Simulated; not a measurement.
# Ag4O6C2Cu, PBE +U: a self-consistent calculation at fixed positions

Program: an electronic-structure code (development build), plane waves with its own PAW datasets. The cell is a crystal's, with a point defect. It was generated, and needn't be a real material.

## Input

Lengths are in Å, energies in eV and positions fractional. Keys for the starting density, mixing and convergence are left out.

```yaml
crystal:
  lattice:
    - [4.960735, -0.032152, -0.010261]
    - [-0.063275, 9.753253, 0.042001]
    - [-0.121303, 0.015044, 3.39478]
  atoms:
    - { symbol: Ag, position: [0.20901, 0.07438, 0.221073], spin: 0.0 }
    - { symbol: Ag, position: [0.796545, 0.577999, 0.77893], spin: 0.0 }
    - { symbol: Ag, position: [0.795176, 0.923706, 0.792089], spin: 0.0 }
    - { symbol: Ag, position: [0.202164, 0.420569, 0.239819], spin: 0.0 }
    - { symbol: O, position: [0.973985, 0.246772, 0.92012], spin: 0.0 }
    - { symbol: O, position: [0.029657, 0.749793, 0.106876], spin: 0.0 }
    - { symbol: O, position: [0.390208, 0.641518, 0.322701], spin: 0.0 }
    - { symbol: O, position: [0.614674, 0.129213, 0.669857], spin: 0.0 }
    - { symbol: O, position: [0.598267, 0.364548, 0.655029], spin: 0.0 }
    - { symbol: O, position: [0.382517, 0.866395, 0.323708], spin: 0.0 }
    - { symbol: C, position: [0.26187, 0.747557, 0.26292], spin: 0.0 }
    - { symbol: C, position: [0.733474, 0.255239, 0.722611], spin: 0.0 }
    - { symbol: Cu, position: [0.754668, 0.159832, 0.195191], spin: 1.0 }
kpoints:
  mp_grid: { grid: [4, 2, 5], shift: [0.0, 0.5, 0.0] }
magnetization:
  spin_polarized: true
scf:
  occupations: { method: fermi_dirac, width: 0.0295 }
  lower_state_search: "off"
hamiltonian:
  pseudopotentials: { kind: paw }
  xc: pbe
  hubbard:
    projectors: all-electron-ortho-atomic
    sites: [{ species: Cu, l: d, u_eff: 3.5 }]
total_charge: 1
basis:
  ecutwfc: 420
```

## Result

- Free energy: -40892.7287 eV per cell, -3145.5945 eV per atom (its zero depends on the PAW datasets)
- Energy extrapolated to zero smearing: -40892.7286 eV per cell
- Valence electrons: 138
- k-points at the start of the run: 20
- Spin: collinear, with every site's spin moment under 0.01 μB

Electrons near each atom are the smooth valence density's integral over a sphere (radii in Å: Ag 1.40, O 0.95, C 1.06, Cu 1.40). The spheres may overlap, only waves up to 11 Å⁻¹ are summed, and the values aren't ionic charges.

| Atom | Electrons |
|---|---|
| Ag 1 | 17.96 |
| Ag 2 | 17.77 |
| Ag 3 | 17.85 |
| Ag 4 | 17.81 |
| O 5 | 5.99 |
| O 6 | 5.95 |
| O 7 | 5.97 |
| O 8 | 5.95 |
| O 9 | 5.88 |
| O 10 | 5.85 |
| C 11 | 6.19 |
| C 12 | 5.72 |
| Cu 13 | 20.56 |

Eigenvalues of the Hubbard occupation matrices (spin up; spin down):

- Cu 13 3d: 0.90 0.95 0.97 0.99 1.00; 0.90 0.95 0.97 0.99 1.00

Long-wave Fourier components of the smooth valence density, as its integral over the cell times exp(-iG·r), in electrons:

| h k l | d, Å | Re | Im |
|---|---|---|---|
| 0 1 0 | 9.752 | 10.5 | -15.1 |
| 1 0 0 | 4.957 | 12.0 | 16.3 |
| 0 2 0 | 4.876 | 9.84 | -14.9 |
| 1 -1 0 | 4.442 | -3.89 | 8.90 |
| 1 1 0 | 4.396 | 3.64 | 8.42 |
| 1 -2 0 | 3.498 | -13.3 | -5.65 |
| 1 2 0 | 3.454 | 16.4 | -6.45 |
| 0 0 1 | 3.394 | 12.7 | -16.1 |
| 0 3 0 | 3.251 | -12.4 | -2.56 |
| 0 1 1 | 3.214 | -9.27 | -10.4 |
| 0 1 -1 | 3.197 | 19.7 | 4.81 |
| 1 0 -1 | 2.851 | 62.5 | 7.51 |
| 0 2 1 | 2.797 | -13.6 | 1.36 |
| 0 2 -1 | 2.775 | 8.22 | -11.7 |

This state isn't known to be the ground state.
